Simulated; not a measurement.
# NaCd4As3, PBE: a self-consistent calculation at fixed positions

Program: an electronic-structure code (development build), plane waves with its own PAW datasets. The cell is strained, with displaced atoms. It was generated, and needn't be a real material.

## Input

Lengths are in Å, energies in eV and positions fractional. Keys for the starting density, mixing and convergence are left out.

```yaml
crystal:
  lattice:
    - [2.328725, 3.758408, 0.039659]
    - [-2.272628, 3.72602, -0.007374]
    - [0.099837, -2.447831, 11.248407]
  atoms:
    - { symbol: Na, position: [0.473181, 0.515243, 0.513481] }
    - { symbol: Cd, position: [0.109523, 0.08676, 0.301444] }
    - { symbol: Cd, position: [0.915782, 0.908686, 0.710692] }
    - { symbol: Cd, position: [0.255041, 0.287973, 0.871634] }
    - { symbol: Cd, position: [0.785806, 0.669065, 0.105237] }
    - { symbol: As, position: [0.280858, 0.155532, 0.667887] }
    - { symbol: As, position: [0.824382, 0.736525, 0.349218] }
    - { symbol: As, position: [0.996991, 0.993849, 0.983016] }
kpoints:
  mp_grid: { grid: [5, 5, 2], shift: [0.5, 0.5, 0.5] }
magnetization:
  spin_polarized: false
scf:
  occupations: { method: cold, width: 0.0121 }
  lower_state_search: "off"
hamiltonian:
  pseudopotentials: { kind: paw }
  xc: pbe
basis:
  ecutwfc: 420
```

## Result

- Free energy: -49073.1351 eV per cell, -6134.1419 eV per atom (its zero depends on the PAW datasets)
- Energy extrapolated to zero smearing: -49073.1351 eV per cell
- Valence electrons: 134
- k-points at the start of the run: 25
- Spin: not polarised

Electrons near each atom are the smooth valence density's integral over a sphere (radii in Å: Na 1.40, Cd 1.40, As 1.40). The spheres may overlap, only waves up to 11 Å⁻¹ are summed, and the values aren't ionic charges.

| Atom | Electrons |
|---|---|
| Na 1 | 8.27 |
| Cd 2 | 18.79 |
| Cd 3 | 18.87 |
| Cd 4 | 18.90 |
| Cd 5 | 18.66 |
| As 6 | 14.38 |
| As 7 | 14.12 |
| As 8 | 14.02 |

Long-wave Fourier components of the smooth valence density, as its integral over the cell times exp(-iG·r), in electrons:

| h k l | d, Å | Re | Im |
|---|---|---|---|
| 0 0 1 | 11.257 | 7.90 | 5.61 |
| 0 0 2 | 5.628 | -16.1 | 5.43 |
| 1 0 0 | 3.928 | 36.0 | -4.52 |
| 0 1 0 | 3.863 | 25.0 | 1.97 |
| 1 0 -1 | 3.822 | -9.95 | 9.87 |
| 0 1 -1 | 3.805 | -20.7 | -10.6 |
| 0 0 3 | 3.752 | 31.7 | -4.73 |
| 1 1 -1 | 3.716 | 15.7 | -0.97 |
| 1 1 0 | 3.660 | -19.8 | 0.03 |
| 1 0 1 | 3.604 | 33.0 | -2.86 |
| 0 1 1 | 3.518 | 20.5 | 7.29 |
| 1 1 -2 | 3.410 | 14.4 | 0.83 |
| 0 1 -2 | 3.393 | -37.7 | 2.55 |
| 1 0 -2 | 3.374 | -34.1 | -0.70 |

This state isn't known to be the ground state.
